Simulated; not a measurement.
# BrAg2Mn, PBE: a self-consistent calculation at fixed positions

Program: an electronic-structure code (development build), plane waves with its own PAW datasets. The cell is a known structure type with other elements put in, then strained and with its atoms displaced. It was generated, and needn't be a real material.

## Input

Lengths are in Å, energies in eV and positions fractional. Keys for the starting density, mixing and convergence are left out.

```yaml
crystal:
  lattice:
    - [0.099094, 3.406777, 3.347642]
    - [3.433746, 0.107182, 3.339555]
    - [3.553839, 3.518783, -0.012912]
  atoms:
    - { symbol: Br, position: [0.002978, 0.986957, 0.012872] }
    - { symbol: Ag, position: [0.234129, 0.250849, 0.254053] }
    - { symbol: Ag, position: [0.747152, 0.745987, 0.75912] }
    - { symbol: Mn, position: [0.497685, 0.485624, 0.504671] }
kpoints:
  mp_grid: { grid: [5, 5, 5], shift: [0.0, 0.0, 0.0] }
magnetization:
  spin_polarized: false
scf:
  occupations: { method: fermi_dirac }
  lower_state_search: "off"
hamiltonian:
  pseudopotentials: { kind: paw }
  xc: pbe
basis:
  ecutwfc: 420
```

## Result

- Free energy: -21858.6396 eV per cell, -5464.6599 eV per atom (its zero depends on the PAW datasets)
- Energy extrapolated to zero smearing: -21858.4459 eV per cell
- Valence electrons: 60
- k-points at the start of the run: 63
- Spin: not polarised

Electrons near each atom are the smooth valence density's integral over a sphere (radii in Å: Br 1.40, Ag 1.40, Mn 1.40). The spheres may overlap, only waves up to 11 Å⁻¹ are summed, and the values aren't ionic charges.

| Atom | Electrons |
|---|---|
| Br 1 | 5.99 |
| Ag 2 | 17.96 |
| Ag 3 | 17.96 |
| Mn 4 | 13.95 |

Long-wave Fourier components of the smooth valence density, as its integral over the cell times exp(-iG·r), in electrons:

| h k l | d, Å | Re | Im |
|---|---|---|---|
| 0 0 1 | 4.018 | -7.36 | 0.00 |
| 1 1 1 | 3.998 | -9.02 | -1.01 |
| 1 0 0 | 3.849 | -6.56 | -0.17 |
| 0 1 0 | 3.837 | -8.17 | -0.74 |
| 0 1 1 | 3.439 | -12.9 | 1.56 |
| 1 0 1 | 3.404 | -12.8 | -0.98 |
| 1 1 0 | 3.350 | -12.8 | -0.49 |
| 1 1 2 | 2.500 | 32.6 | -0.06 |
| 1 0 -1 | 2.407 | 31.3 | 2.58 |
| 1 2 1 | 2.392 | 31.1 | 2.34 |
| 0 1 -1 | 2.389 | 31.0 | 2.38 |
| 2 1 1 | 2.386 | 30.9 | 2.51 |
| 1 -1 0 | 2.345 | 30.4 | 0.18 |
| 0 1 2 | 2.108 | -7.25 | -0.31 |

This state isn't known to be the ground state.
